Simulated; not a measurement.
# MnF3, PBE: a self-consistent calculation at fixed positions

Program: an electronic-structure code (development build), plane waves with its own PAW datasets. The cell is a known structure type with other elements put in, at an estimated volume. It was generated, and needn't be a real material.

## Input

Lengths are in Å, energies in eV and positions fractional. Keys for the starting density, mixing and convergence are left out.

```yaml
crystal:
  lattice:
    - [3.87292179, 0.0, 0.0]
    - [0.0, 3.87292179, 0.0]
    - [0.0, 0.0, 3.87292179]
  atoms:
    - { symbol: Mn, position: [0.0, 0.0, 0.0], spin: 4.0 }
    - { symbol: F, position: [0.5, 0.0, 0.0] }
    - { symbol: F, position: [0.0, 0.5, 0.0] }
    - { symbol: F, position: [0.0, 0.0, 0.5] }
kpoints:
  mp_grid: { grid: [5, 5, 5], shift: [0.5, 0.5, 0.5] }
magnetization:
  spin_polarized: true
scf:
  occupations: { method: fermi_dirac }
hamiltonian:
  pseudopotentials: { kind: paw }
  xc: pbe
basis:
  ecutwfc: 420
```

## Result

- Free energy: -6325.4602 eV per cell, -1581.3651 eV per atom (its zero depends on the PAW datasets)
- Energy extrapolated to zero smearing: -6325.4539 eV per cell
- Valence electrons: 36
- k-points at the start of the run: 10
- Spin: collinear
- Total spin moment of the cell: about 4.0 μB

Electrons near each atom are the smooth valence density's integral over a sphere (radii in Å: Mn 1.40, F 0.96). The spheres may overlap, only waves up to 11 Å⁻¹ are summed, and the values aren't ionic charges. The spin moments are the program's own, from other spheres that don't overlap.

| Atom | Electrons | Spin moment, μB |
|---|---|---|
| Mn 1 | 14.95 | 3.33 |
| F 2 | 6.72 | 0.06 |
| F 3 | 6.72 | 0.06 |
| F 4 | 6.72 | 0.06 |

Long-wave Fourier components of the smooth valence density, as the integral over the cell of the density times exp(-iG·r), in electrons:

| h k l | d, Å | Re | Im |
|---|---|---|---|
| 0 0 1 | 3.873 | 17.5 | 0.00 |
| 0 1 0 | 3.873 | 17.5 | 0.00 |
| 1 0 0 | 3.873 | 17.5 | 0.00 |
| 0 1 1 | 2.739 | 4.40 | 0.00 |
| 0 1 -1 | 2.739 | 4.40 | 0.00 |
| 1 0 1 | 2.739 | 4.40 | 0.00 |
| 1 0 -1 | 2.739 | 4.40 | 0.00 |
| 1 1 0 | 2.739 | 4.40 | 0.00 |
| 1 -1 0 | 2.739 | 4.40 | 0.00 |
| 1 1 1 | 2.236 | -5.01 | 0.00 |
| 1 1 -1 | 2.236 | -5.01 | 0.00 |
| 1 -1 1 | 2.236 | -5.01 | 0.00 |
| 1 -1 -1 | 2.236 | -5.01 | 0.00 |
| 0 0 2 | 1.937 | 18.8 | 0.00 |

This state isn't known to be the ground state.
